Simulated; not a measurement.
# LiV2O6Cl, r2SCAN: a self-consistent calculation at fixed positions

Program: an electronic-structure code (development build), plane waves with its own PAW datasets. The cell is a known structure type with other elements put in, at an estimated volume. It was generated, and needn't be a real material.

## Input

Lengths are in Å, energies in eV and positions fractional. Keys for the starting density, mixing and convergence are left out.

```yaml
crystal:
  lattice:
    - [5.031214, 0.0, 0.0]
    - [-2.515607, 4.357162, 0.0]
    - [0.0, 0.0, 7.060123]
  atoms:
    - { symbol: Li, position: [0.0, 0.0, 0.0] }
    - { symbol: V, position: [0.3333, 0.6667, 0.0] }
    - { symbol: V, position: [0.6667, 0.3333, 0.0] }
    - { symbol: O, position: [0.0, 0.63615, 0.1334] }
    - { symbol: O, position: [0.36385, 0.36385, 0.1334] }
    - { symbol: O, position: [0.63615, 0.0, 0.1334] }
    - { symbol: O, position: [0.36385, 0.0, 0.8666] }
    - { symbol: O, position: [0.63615, 0.63615, 0.8666] }
    - { symbol: O, position: [0.0, 0.36385, 0.8666] }
    - { symbol: Cl, position: [0.0, 0.0, 0.5] }
kpoints:
  mp_grid: { grid: [4, 4, 3], shift: [0.0, 0.0, 0.5] }
magnetization:
  spin_polarized: false
scf:
  occupations: { method: fermi_dirac }
  lower_state_search: "off"
hamiltonian:
  pseudopotentials: { kind: paw }
  xc: r2scan
basis:
  ecutwfc: 500
```

## Result

- Free energy: -10535.4025 eV per cell, -1053.5403 eV per atom (its zero depends on the PAW datasets)
- Energy extrapolated to zero smearing: -10535.2687 eV per cell
- Valence electrons: 72
- k-points at the start of the run: 17
- Spin: not polarised

Electrons near each atom are the smooth valence density's integral over a sphere (radii in Å: Li 1.40, V 1.40, O 0.95, Cl 1.28). The spheres may overlap, only waves up to 11 Å⁻¹ are summed, and the values aren't ionic charges.

| Atom | Electrons |
|---|---|
| Li 1 | 3.58 |
| V 2 | 14.02 |
| V 3 | 14.02 |
| O 4 | 5.68 |
| O 5 | 5.68 |
| O 6 | 5.68 |
| O 7 | 5.68 |
| O 8 | 5.68 |
| O 9 | 5.68 |
| Cl 10 | 5.81 |

Long-wave Fourier components of the smooth valence density, as its integral over the cell times exp(-iG·r), in electrons:

| h k l | d, Å | Re | Im |
|---|---|---|---|
| 0 0 1 | 7.060 | 42.4 | 0.00 |
| 1 0 0 | 4.357 | -6.06 | 0.00 |
| 0 1 0 | 4.357 | -6.06 | 0.00 |
| 1 -1 0 | 4.357 | -6.08 | 0.00 |
| 1 0 1 | 3.708 | -13.5 | 0.00 |
| 1 0 -1 | 3.708 | -13.5 | 0.00 |
| 0 1 1 | 3.708 | -13.5 | 0.00 |
| 0 1 -1 | 3.708 | -13.5 | 0.00 |
| 1 -1 1 | 3.708 | -13.5 | 0.00 |
| 1 -1 -1 | 3.708 | -13.5 | 0.00 |
| 0 0 2 | 3.530 | 21.1 | 0.00 |
| 0 1 2 | 2.743 | -2.58 | 0.00 |
| 0 1 -2 | 2.743 | -2.58 | 0.00 |
| 1 0 2 | 2.743 | -2.58 | 0.00 |

This state isn't known to be the ground state.
